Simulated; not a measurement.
# SrSn2Ag2, a composed functional: a self-consistent calculation at fixed positions

Program: an electronic-structure code (development build), plane waves with its own PAW datasets. The cell is strained, with displaced atoms. It was generated, and needn't be a real material.

## Input

Lengths are in Å, energies in eV and positions fractional. Keys for the starting density, mixing and convergence are left out.

```yaml
crystal:
  lattice:
    - [0.004003, 4.655786, -0.025634]
    - [4.592448, 0.004003, -0.000706]
    - [2.299113, 2.362088, -5.884394]
  atoms:
    - { symbol: Sr, position: [0.00297, 0.003057, 0.999569] }
    - { symbol: Sn, position: [0.378155, 0.381874, 0.249013] }
    - { symbol: Sn, position: [0.621828, 0.619235, 0.765004] }
    - { symbol: Ag, position: [0.749416, 0.241675, 0.501991] }
    - { symbol: Ag, position: [0.25603, 0.744335, 0.491159] }
kpoints:
  mp_grid: { grid: [4, 4, 3], shift: [0.0, 0.5, 0.5] }
magnetization:
  spin_polarized: false
scf:
  occupations: { method: fermi_dirac }
  lower_state_search: "off"
hamiltonian:
  pseudopotentials: { kind: paw }
  xc: { exchange: rpw86, correlation: pbe }
basis:
  ecutwfc: 420
```

## Result

- Free energy: -31003.4152 eV per cell, -6200.6830 eV per atom (its zero depends on the PAW datasets)
- Energy extrapolated to zero smearing: -31003.3854 eV per cell
- Valence electrons: 76
- k-points at the start of the run: 24
- Spin: not polarised

Electrons near each atom are the smooth valence density's integral over a sphere (radii in Å: Sr 1.40, Sn 1.40, Ag 1.40). The spheres may overlap, only waves up to 11 Å⁻¹ are summed, and the values aren't ionic charges.

| Atom | Electrons |
|---|---|
| Sr 1 | 8.01 |
| Sn 2 | 12.40 |
| Sn 3 | 12.36 |
| Ag 4 | 18.14 |
| Ag 5 | 18.15 |

Long-wave Fourier components of the smooth valence density, as its integral over the cell times exp(-iG·r), in electrons:

| h k l | d, Å | Re | Im |
|---|---|---|---|
| 0 0 1 | 5.871 | -24.9 | -0.76 |
| 1 0 1 | 4.344 | -9.24 | 0.56 |
| 1 0 0 | 4.312 | -9.30 | -0.11 |
| 0 1 1 | 4.277 | -7.72 | 0.65 |
| 0 1 0 | 4.277 | -8.69 | -0.06 |
| 1 1 1 | 3.272 | -4.27 | -2.31 |
| 1 -1 0 | 3.267 | -4.21 | 1.70 |
| 1 0 2 | 3.012 | 16.4 | -0.96 |
| 1 0 -1 | 2.980 | 16.5 | 0.31 |
| 0 1 2 | 2.979 | 13.7 | -1.18 |
| 0 1 -1 | 2.978 | 13.8 | 0.30 |
| 0 0 2 | 2.936 | 13.3 | 2.50 |
| 1 1 2 | 2.868 | 29.3 | 1.51 |
| 1 -1 1 | 2.864 | 29.8 | -1.00 |

This state isn't known to be the ground state.
